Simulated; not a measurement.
# B2Yb, r2SCAN with spin-orbit coupling: a self-consistent calculation at fixed positions

Program: an electronic-structure code (development build), plane waves with its own PAW datasets. The cell is a known structure type with other elements put in, then strained and with its atoms displaced. It was generated, and needn't be a real material.

## Input

Lengths are in Å, energies in eV and positions fractional. Keys for the starting density, mixing and convergence are left out.

```yaml
crystal:
  lattice:
    - [3.279569, 0.000169, -0.025401]
    - [-1.639638, 2.810154, -0.00658]
    - [-0.027439, -0.024049, 3.48926]
  atoms:
    - { symbol: B, position: [0.298308, 0.608254, 0.506804] }
    - { symbol: B, position: [0.574889, 0.335269, 0.501568] }
    - { symbol: Yb, position: [0.998685, 0.953568, 0.983116] }
kpoints:
  mp_grid: { grid: [6, 6, 5], shift: [0.0, 0.5, 0.5] }
magnetization:
  noncollinear: true
  spin_orbit: true
scf:
  occupations: { method: fermi_dirac }
hamiltonian:
  pseudopotentials: { kind: paw_fr }
  xc: r2scan
basis:
  ecutwfc: 500
```

## Result

- Free energy: -14095.6066 eV per cell, -4698.5355 eV per atom (its zero depends on the PAW datasets)
- Energy extrapolated to zero smearing: -14095.5389 eV per cell
- Valence electrons: 30
- k-points at the start of the run: 90
- Spin: spinor wavefunctions, with every site's spin moment under 0.01 μB

Electrons near each atom are the smooth valence density's integral over a sphere (radii in Å: B 1.15, Yb 1.40). The spheres may overlap, only waves up to 11 Å⁻¹ are summed, and the values aren't ionic charges.

| Atom | Electrons |
|---|---|
| B 1 | 3.23 |
| B 2 | 3.26 |
| Yb 3 | 22.48 |

Long-wave Fourier components of the smooth valence density, as its integral over the cell times exp(-iG·r), in electrons:

| h k l | d, Å | Re | Im |
|---|---|---|---|
| 0 0 1 | 3.489 | 14.3 | 2.01 |
| 1 -1 0 | 2.832 | 14.9 | -4.54 |
| 1 0 0 | 2.832 | 14.2 | -0.57 |
| 0 1 0 | 2.810 | 13.4 | 4.22 |
| 1 0 -1 | 2.221 | 13.9 | -0.84 |
| 1 -1 -1 | 2.206 | 12.2 | -4.86 |
| 0 1 -1 | 2.203 | 13.7 | 2.61 |
| 1 -1 1 | 2.192 | 12.9 | -2.24 |
| 1 0 1 | 2.177 | 13.6 | 1.83 |
| 0 1 1 | 2.174 | 12.7 | 5.09 |
| 0 0 2 | 1.744 | 10.1 | 2.05 |
| 2 -1 0 | 1.640 | 8.86 | -2.42 |
| 1 -2 0 | 1.627 | 7.64 | -4.89 |
| 1 1 0 | 1.627 | 8.88 | 2.84 |

This state isn't known to be the ground state.
